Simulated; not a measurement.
# EuF2, r2SCAN: a self-consistent calculation at fixed positions

Program: an electronic-structure code (development build), plane waves with its own PAW datasets. The cell is a known structure type with other elements put in, at an estimated volume. It was generated, and needn't be a real material.

## Input

Lengths are in Å, energies in eV and positions fractional. Keys for the starting density, mixing and convergence are left out.

```yaml
crystal:
  lattice:
    - [0.0, 3.0012249, 3.0012249]
    - [3.0012249, 0.0, 3.0012249]
    - [3.0012249, 3.0012249, 0.0]
  atoms:
    - { symbol: Eu, position: [0.0, 0.0, 0.0], spin: 7.0 }
    - { symbol: F, position: [0.25, 0.25, 0.25] }
    - { symbol: F, position: [0.75, 0.75, 0.75] }
kpoints:
  mp_grid: { grid: [5, 5, 5], shift: [0.0, 0.0, 0.0] }
magnetization:
  spin_polarized: true
scf:
  occupations: { method: fermi_dirac }
hamiltonian:
  pseudopotentials: { kind: paw }
  xc: r2scan
basis:
  ecutwfc: 500
```

## Result

- Free energy: -10406.1032 eV per cell, -3468.7011 eV per atom (its zero depends on the PAW datasets)
- Energy extrapolated to zero smearing: -10406.0986 eV per cell
- Valence electrons: 31
- k-points at the start of the run: 10
- Spin: collinear
- Total spin moment of the cell: about 7.0 μB

Electrons near each atom are the smooth valence density's integral over a sphere (radii in Å: Eu 1.40, F 0.96). The spheres may overlap, only waves up to 11 Å⁻¹ are summed, and the values aren't ionic charges. The spin moments are the program's own, from other spheres that don't overlap.

| Atom | Electrons | Spin moment, μB |
|---|---|---|
| Eu 1 | 14.78 | 6.82 |
| F 2 | 6.73 | -0.01 |
| F 3 | 6.73 | -0.01 |

Long-wave Fourier components of the smooth valence density, as its integral over the cell times exp(-iG·r), in electrons:

| h k l | d, Å | Re | Im |
|---|---|---|---|
| 0 1 0 | 3.466 | 11.0 | 0.00 |
| 1 0 0 | 3.466 | 11.0 | 0.00 |
| 1 1 1 | 3.466 | 11.0 | 0.00 |
| 0 0 1 | 3.466 | 11.0 | 0.00 |
| 0 1 1 | 3.001 | -1.29 | 0.00 |
| 1 0 1 | 3.001 | -1.29 | 0.00 |
| 1 1 0 | 3.001 | -1.29 | 0.00 |
| 1 -1 0 | 2.122 | 15.2 | 0.00 |
| 0 1 -1 | 2.122 | 15.2 | 0.00 |
| 1 0 -1 | 2.122 | 15.2 | 0.00 |
| 1 2 1 | 2.122 | 15.2 | 0.00 |
| 2 1 1 | 2.122 | 15.2 | 0.00 |
| 1 1 2 | 2.122 | 15.2 | 0.00 |
| 0 2 1 | 1.810 | 5.12 | 0.00 |

This state isn't known to be the ground state.
